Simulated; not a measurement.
# SNa2, PBEsol: a self-consistent calculation at fixed positions

Program: an electronic-structure code (development build), plane waves with its own PAW datasets. The cell is a known structure type with other elements put in, at an estimated volume. It was generated, and needn't be a real material.

## Input

Lengths are in Å, energies in eV and positions fractional. Keys for the starting density, mixing and convergence are left out.

```yaml
crystal:
  lattice:
    - [0.0, 3.334149, 3.334149]
    - [3.334149, 0.0, 3.334149]
    - [3.334149, 3.334149, 0.0]
  atoms:
    - { symbol: S, position: [0.0, 0.0, 0.0] }
    - { symbol: Na, position: [0.25, 0.25, 0.25] }
    - { symbol: Na, position: [0.75, 0.75, 0.75] }
kpoints:
  mp_grid: { grid: [5, 5, 5], shift: [0.0, 0.0, 0.0] }
magnetization:
  spin_polarized: false
scf:
  occupations: { method: fermi_dirac }
  lower_state_search: "off"
hamiltonian:
  pseudopotentials: { kind: paw }
  xc: pbesol
basis:
  ecutwfc: 420
```

## Result

- Free energy: -3839.8109 eV per cell, -1279.9370 eV per atom (its zero depends on the PAW datasets)
- Energy extrapolated to zero smearing: -3839.8109 eV per cell
- Valence electrons: 24
- k-points at the start of the run: 10
- Spin: not polarised

Electrons near each atom are the smooth valence density's integral over a sphere (radii in Å: S 1.32, Na 1.40). The spheres may overlap, only waves up to 11 Å⁻¹ are summed, and the values aren't ionic charges.

| Atom | Electrons |
|---|---|
| S 1 | 5.25 |
| Na 2 | 8.28 |
| Na 3 | 8.28 |

Long-wave Fourier components of the smooth valence density, as its integral over the cell times exp(-iG·r), in electrons:

| h k l | d, Å | Re | Im |
|---|---|---|---|
| 0 0 1 | 3.850 | 3.85 | 0.00 |
| 0 1 0 | 3.850 | 3.85 | 0.00 |
| 1 0 0 | 3.850 | 3.85 | 0.00 |
| 1 1 1 | 3.850 | 3.85 | 0.00 |
| 0 1 1 | 3.334 | -10.7 | 0.00 |
| 1 0 1 | 3.334 | -10.7 | 0.00 |
| 1 1 0 | 3.334 | -10.7 | 0.00 |
| 0 1 -1 | 2.358 | 13.3 | 0.00 |
| 1 0 -1 | 2.358 | 13.3 | 0.00 |
| 1 1 2 | 2.358 | 13.3 | 0.00 |
| 1 2 1 | 2.358 | 13.3 | 0.00 |
| 1 -1 0 | 2.358 | 13.3 | 0.00 |
| 2 1 1 | 2.358 | 13.3 | 0.00 |
| 1 1 -1 | 2.011 | 0.72 | 0.00 |

This state isn't known to be the ground state.
